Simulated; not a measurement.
# O4Cd, a composed functional: a self-consistent calculation at fixed positions

Program: an electronic-structure code (development build), plane waves with its own PAW datasets. The system is an isolated atom, molecule or cluster in a periodic box.

## Input

Lengths are in Å, energies in eV and positions fractional. Keys for the starting density, mixing and convergence are left out.

```yaml
crystal:
  lattice:
    - [14.263222, 0.0, 0.0]
    - [0.0, 14.531071, 0.0]
    - [0.0, 0.0, 14.351043]
  atoms:
    - { symbol: O, position: [0.580318977, 0.436083288, 0.515375879] }
    - { symbol: Cd, position: [0.478999509, 0.492742234, 0.501198732] }
    - { symbol: O, position: [0.514157001, 0.571164133, 0.582887222] }
    - { symbol: O, position: [0.513350414, 0.5880549, 0.423742546] }
    - { symbol: O, position: [0.419681023, 0.4119451, 0.417112778] }
kpoints:
  mp_grid: { grid: [1, 1, 1], shift: [0.0, 0.0, 0.0] }
magnetization:
  spin_polarized: false
scf:
  occupations: { method: fermi_dirac }
  lower_state_search: "off"
hamiltonian:
  pseudopotentials: { kind: paw }
  xc:
    exchange: { pbe: { weight: 1.0, kappa: 1.015, mu: 0.2018 } }
    correlation: lda
basis:
  ecutwfc: 420
```

## Result

- Free energy: -10575.0853 eV per cell, -2115.0171 eV per atom (its zero depends on the PAW datasets)
- Energy extrapolated to zero smearing: -10574.8791 eV per cell
- Valence electrons: 44
- k-points at the start of the run: 1
- Spin: not polarised

Electrons near each atom are the smooth valence density's integral over a sphere (radii in Å: O 0.95, Cd 1.40). The spheres may overlap, only waves up to 11 Å⁻¹ are summed, and the values aren't ionic charges.

| Atom | Electrons |
|---|---|
| O 1 | 5.56 |
| Cd 2 | 20.70 |
| O 3 | 5.51 |
| O 4 | 5.35 |
| O 5 | 5.36 |

Long-wave Fourier components of the smooth valence density, as its integral over the cell times exp(-iG·r), in electrons:

| h k l | d, Å | Re | Im |
|---|---|---|---|
| 0 1 0 | 14.531 | -40.3 | -0.63 |
| 0 0 1 | 14.351 | -40.9 | -2.11 |
| 1 0 0 | 14.263 | -41.5 | -1.41 |
| 0 1 1 | 10.211 | 36.4 | 2.43 |
| 0 1 -1 | 10.211 | 38.8 | -0.67 |
| 1 1 0 | 10.179 | 37.1 | 1.25 |
| 1 -1 0 | 10.179 | 39.1 | 1.35 |
| 1 0 1 | 10.117 | 36.8 | 2.90 |
| 1 0 -1 | 10.117 | 40.3 | -0.63 |
| 1 1 1 | 8.303 | -32.3 | -1.74 |
| 1 1 -1 | 8.303 | -37.3 | -0.91 |
| 1 -1 1 | 8.303 | -35.8 | -2.96 |
| 1 -1 -1 | 8.303 | -36.8 | 1.33 |
| 0 2 0 | 7.266 | 30.6 | 1.32 |

This state isn't known to be the ground state.
